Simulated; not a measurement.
# PdHgCl6Cs2, PBE: a self-consistent calculation at fixed positions

Program: an electronic-structure code (development build), plane waves with its own PAW datasets. The cell is strained, with displaced atoms. It was generated, and needn't be a real material.

## Input

Lengths are in Å, energies in eV and positions fractional. Keys for the starting density, mixing and convergence are left out.

```yaml
crystal:
  lattice:
    - [-0.012104, 7.33175, 0.02277]
    - [7.367685, -0.012104, 0.079635]
    - [3.619532, 3.643165, -5.216424]
  atoms:
    - { symbol: Pd, position: [0.98544, 0.997315, 0.002891] }
    - { symbol: Hg, position: [0.503875, 0.485874, 0.007674] }
    - { symbol: Cl, position: [0.281742, 0.303561, 0.417782] }
    - { symbol: Cl, position: [0.726162, 0.722839, 0.55203] }
    - { symbol: Cs, position: [0.744018, 0.250519, 0.500912] }
    - { symbol: Cs, position: [0.235916, 0.763385, 0.498169] }
    - { symbol: Cl, position: [0.224681, 0.218966, 0.003297] }
    - { symbol: Cl, position: [0.216989, 0.774395, 0.006583] }
    - { symbol: Cl, position: [0.777214, 0.763694, 0.011516] }
    - { symbol: Cl, position: [0.77669, 0.218071, 0.006009] }
kpoints:
  mp_grid: { grid: [3, 3, 4], shift: [0.0, 0.0, 0.5] }
magnetization:
  spin_polarized: false
scf:
  occupations: { method: gaussian, width: 0.2658 }
  lower_state_search: "off"
hamiltonian:
  pseudopotentials: { kind: paw }
  xc: pbe
basis:
  ecutwfc: 420
```

## Result

- Free energy: -38616.0377 eV per cell, -3861.6038 eV per atom (its zero depends on the PAW datasets)
- Energy extrapolated to zero smearing: -38616.0376 eV per cell
- Valence electrons: 98
- k-points at the start of the run: 18
- Spin: not polarised

Electrons near each atom are the smooth valence density's integral over a sphere (radii in Å: Pd 1.40, Hg 1.40, Cl 1.28, Cs 1.40). The spheres may overlap, only waves up to 11 Å⁻¹ are summed, and the values aren't ionic charges.

| Atom | Electrons |
|---|---|
| Pd 1 | 17.42 |
| Hg 2 | 18.71 |
| Cl 3 | 6.36 |
| Cl 4 | 6.21 |
| Cs 5 | 6.68 |
| Cs 6 | 6.68 |
| Cl 7 | 6.22 |
| Cl 8 | 6.22 |
| Cl 9 | 6.28 |
| Cl 10 | 6.30 |

Long-wave Fourier components of the smooth valence density, as its integral over the cell times exp(-iG·r), in electrons:

| h k l | d, Å | Re | Im |
|---|---|---|---|
| 0 1 0 | 6.100 | -0.13 | -0.87 |
| 1 0 0 | 6.035 | 0.87 | 1.96 |
| 1 0 1 | 6.000 | -0.40 | 1.96 |
| 0 1 1 | 5.976 | 0.19 | -0.76 |
| 0 0 1 | 5.267 | 32.4 | -3.06 |
| 1 -1 0 | 5.205 | 31.8 | -2.01 |
| 1 1 1 | 5.188 | 31.7 | 1.26 |
| 1 1 0 | 3.733 | 28.4 | 3.39 |
| 1 -1 1 | 3.723 | 28.7 | -2.40 |
| 0 2 1 | 3.683 | 27.7 | 0.13 |
| 1 -1 -1 | 3.682 | 28.0 | 1.06 |
| 2 0 1 | 3.666 | 27.7 | 2.74 |
| 1 1 2 | 3.660 | 28.2 | 0.11 |
| 0 1 -1 | 3.197 | 5.77 | -2.07 |

This state isn't known to be the ground state.
